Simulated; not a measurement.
# Cu, a composed functional: a self-consistent calculation at fixed positions

Program: an electronic-structure code (development build), plane waves with its own PAW datasets. The system is an isolated atom, molecule or cluster in a periodic box.

## Input

Lengths are in Å, energies in eV and positions fractional. Keys for the starting density, mixing and convergence are left out.

```yaml
crystal:
  lattice:
    - [8.33264, 0.0, 0.0]
    - [0.0, 10.645627, 0.0]
    - [0.0, 0.0, 9.683327]
  atoms:
    - { symbol: Cu, position: [0.078119, 0.418152, 0.877097] }
kpoints:
  mp_grid: { grid: [1, 1, 1], shift: [0.0, 0.0, 0.0] }
magnetization:
  spin_polarized: false
scf:
  occupations: { method: fermi_dirac }
  lower_state_search: "off"
hamiltonian:
  pseudopotentials: { kind: paw }
  xc: { exchange: slater, correlation: pbe }
basis:
  ecutwfc: 420
```

## Result

- Free energy: -6518.1315 eV per cell, -6518.1315 eV per atom (its zero depends on the PAW datasets)
- Energy extrapolated to zero smearing: -6518.0500 eV per cell
- Valence electrons: 19
- k-points at the start of the run: 1
- Spin: not polarised

Electrons near each atom are the smooth valence density's integral over a sphere (radii in Å: Cu 1.40). The spheres may overlap, only waves up to 11 Å⁻¹ are summed, and the values aren't ionic charges.

| Atom | Electrons |
|---|---|
| Cu 1 | 17.91 |

Long-wave Fourier components of the smooth valence density, as its integral over the cell times exp(-iG·r), in electrons:

| h k l | d, Å | Re | Im |
|---|---|---|---|
| 0 1 0 | 10.646 | -16.1 | -9.10 |
| 0 0 1 | 9.683 | 13.2 | 12.8 |
| 1 0 0 | 8.333 | 16.1 | -8.59 |
| 0 1 1 | 7.163 | -5.04 | -17.2 |
| 0 1 -1 | 7.163 | -17.4 | 4.58 |
| 1 1 0 | 6.562 | -17.8 | -0.42 |
| 1 -1 0 | 6.562 | -9.53 | 15.0 |
| 1 0 1 | 6.316 | 17.0 | 4.92 |
| 1 0 -1 | 6.316 | 5.36 | -16.9 |
| 1 1 1 | 5.432 | -12.1 | -12.4 |
| 1 1 -1 | 5.432 | -12.7 | 11.8 |
| 1 -1 1 | 5.432 | -16.8 | 3.99 |
| 1 -1 -1 | 5.432 | 3.55 | 16.9 |
| 0 2 0 | 5.323 | 8.90 | 14.8 |

This state isn't known to be the ground state.
